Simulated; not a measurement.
# V2B2, r2SCAN: a self-consistent calculation at fixed positions

Program: an electronic-structure code (development build), plane waves with its own PAW datasets. The cell is a known structure type with other elements put in, at an estimated volume. It was generated, and needn't be a real material.

## Input

Lengths are in Å, energies in eV and positions fractional. Keys for the starting density, mixing and convergence are left out.

```yaml
crystal:
  lattice:
    - [0.0, 2.06299605, 2.06299605]
    - [4.12599211, 0.0, 4.12599211]
    - [2.06299605, 2.06299605, 0.0]
  atoms:
    - { symbol: V, position: [0.0, 0.0, 0.0], spin: 2.0 }
    - { symbol: V, position: [0.0, 0.5, 0.0], spin: 2.0 }
    - { symbol: B, position: [0.5, 0.25, 0.5] }
    - { symbol: B, position: [0.5, 0.75, 0.5] }
kpoints:
  mp_grid: { grid: [7, 4, 7], shift: [0.5, 0.5, 0.5] }
magnetization:
  spin_polarized: true
scf:
  occupations: { method: gaussian, width: 0.1921 }
hamiltonian:
  pseudopotentials: { kind: paw }
  xc: r2scan
basis:
  ecutwfc: 500
```

## Result

- Free energy: -6148.8835 eV per cell, -1537.2209 eV per atom (its zero depends on the PAW datasets)
- Energy extrapolated to zero smearing: -6148.8737 eV per cell
- Valence electrons: 32
- k-points at the start of the run: 56
- Spin: collinear, with every site's spin moment under 0.01 μB

Electrons near each atom are the smooth valence density's integral over a sphere (radii in Å: V 1.40, B 1.15). The spheres may overlap, only waves up to 11 Å⁻¹ are summed, and the values aren't ionic charges.

| Atom | Electrons |
|---|---|
| V 1 | 13.24 |
| V 2 | 13.24 |
| B 3 | 3.44 |
| B 4 | 3.44 |

Long-wave Fourier components of the smooth valence density, as the integral over the cell of the density times exp(-iG·r), in electrons:

| h k l | d, Å | Re | Im |
|---|---|---|---|
| 0 2 0 | 2.382 | 11.8 | 0.00 |
| 1 0 0 | 2.382 | 11.8 | 0.00 |
| 0 0 1 | 2.382 | 11.8 | 0.00 |
| 1 2 1 | 2.382 | 11.8 | 0.00 |
| 1 0 1 | 2.063 | 12.9 | 0.00 |
| 1 2 0 | 2.063 | 12.9 | 0.00 |
| 0 2 1 | 2.063 | 12.9 | 0.00 |
| 0 2 -1 | 1.459 | 7.10 | 0.00 |
| 1 4 1 | 1.459 | 7.10 | 0.00 |
| 1 -2 0 | 1.459 | 7.10 | 0.00 |
| 1 2 2 | 1.459 | 7.10 | 0.00 |
| 2 2 1 | 1.459 | 7.10 | 0.00 |
| 1 0 -1 | 1.459 | 7.10 | 0.00 |
| 1 -2 1 | 1.244 | 5.12 | 0.00 |

This state isn't known to be the ground state.
